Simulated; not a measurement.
# OsCl4, r2SCAN: a self-consistent calculation at fixed positions

Program: an electronic-structure code (development build), plane waves with its own PAW datasets. The cell is a crystal's, with a point defect. It was generated, and needn't be a real material.

## Input

Lengths are in Å, energies in eV and positions fractional. Keys for the starting density, mixing and convergence are left out.

```yaml
crystal:
  lattice:
    - [3.995014, 4.170029, -0.003636]
    - [3.984055, -4.159592, -0.013972]
    - [0.007906, -0.00442, -3.552547]
  atoms:
    - { symbol: Os, position: [0.196205, 0.868538, 0.496348] }
    - { symbol: Cl, position: [0.788883, 0.200617, 0.483572] }
    - { symbol: Cl, position: [0.037861, 0.005719, 0.012446] }
    - { symbol: Cl, position: [0.28443, 0.323769, 0.988665] }
    - { symbol: Cl, position: [0.734065, 0.689505, 0.99886] }
kpoints:
  mp_grid: { grid: [3, 3, 5], shift: [0.0, 0.0, 0.5] }
magnetization:
  spin_polarized: false
scf:
  occupations: { method: fermi_dirac }
  lower_state_search: "off"
hamiltonian:
  pseudopotentials: { kind: paw }
  xc: r2scan
basis:
  ecutwfc: 500
```

## Result

- Free energy: -15725.2645 eV per cell, -3145.0529 eV per atom (its zero depends on the PAW datasets)
- Energy extrapolated to zero smearing: -15725.1759 eV per cell
- Valence electrons: 44
- k-points at the start of the run: 23
- Spin: not polarised

Electrons near each atom are the smooth valence density's integral over a sphere (radii in Å: Os 1.40, Cl 1.28). The spheres may overlap, only waves up to 11 Å⁻¹ are summed, and the values aren't ionic charges.

| Atom | Electrons |
|---|---|
| Os 1 | 14.73 |
| Cl 2 | 6.13 |
| Cl 3 | 6.64 |
| Cl 4 | 6.10 |
| Cl 5 | 6.04 |

Long-wave Fourier components of the smooth valence density, as its integral over the cell times exp(-iG·r), in electrons:

| h k l | d, Å | Re | Im |
|---|---|---|---|
| 1 0 0 | 5.769 | 9.51 | -7.98 |
| 0 1 0 | 5.754 | 11.7 | 4.17 |
| 1 -1 0 | 4.165 | 4.43 | -8.79 |
| 1 1 0 | 3.990 | 11.5 | -4.57 |
| 0 0 1 | 3.553 | -2.27 | -0.70 |
| 0 1 1 | 3.030 | -6.75 | -3.94 |
| 1 0 1 | 3.027 | -1.48 | 3.99 |
| 1 0 -1 | 3.023 | -2.03 | 4.89 |
| 0 1 -1 | 3.016 | -6.77 | -2.65 |
| 2 0 0 | 2.885 | -13.0 | -4.87 |
| 0 2 0 | 2.877 | -4.43 | 7.04 |
| 1 -1 -1 | 2.706 | 14.6 | 4.47 |
| 1 -1 1 | 2.700 | 14.3 | 5.22 |
| 1 1 1 | 2.659 | -12.6 | 1.86 |

This state isn't known to be the ground state.
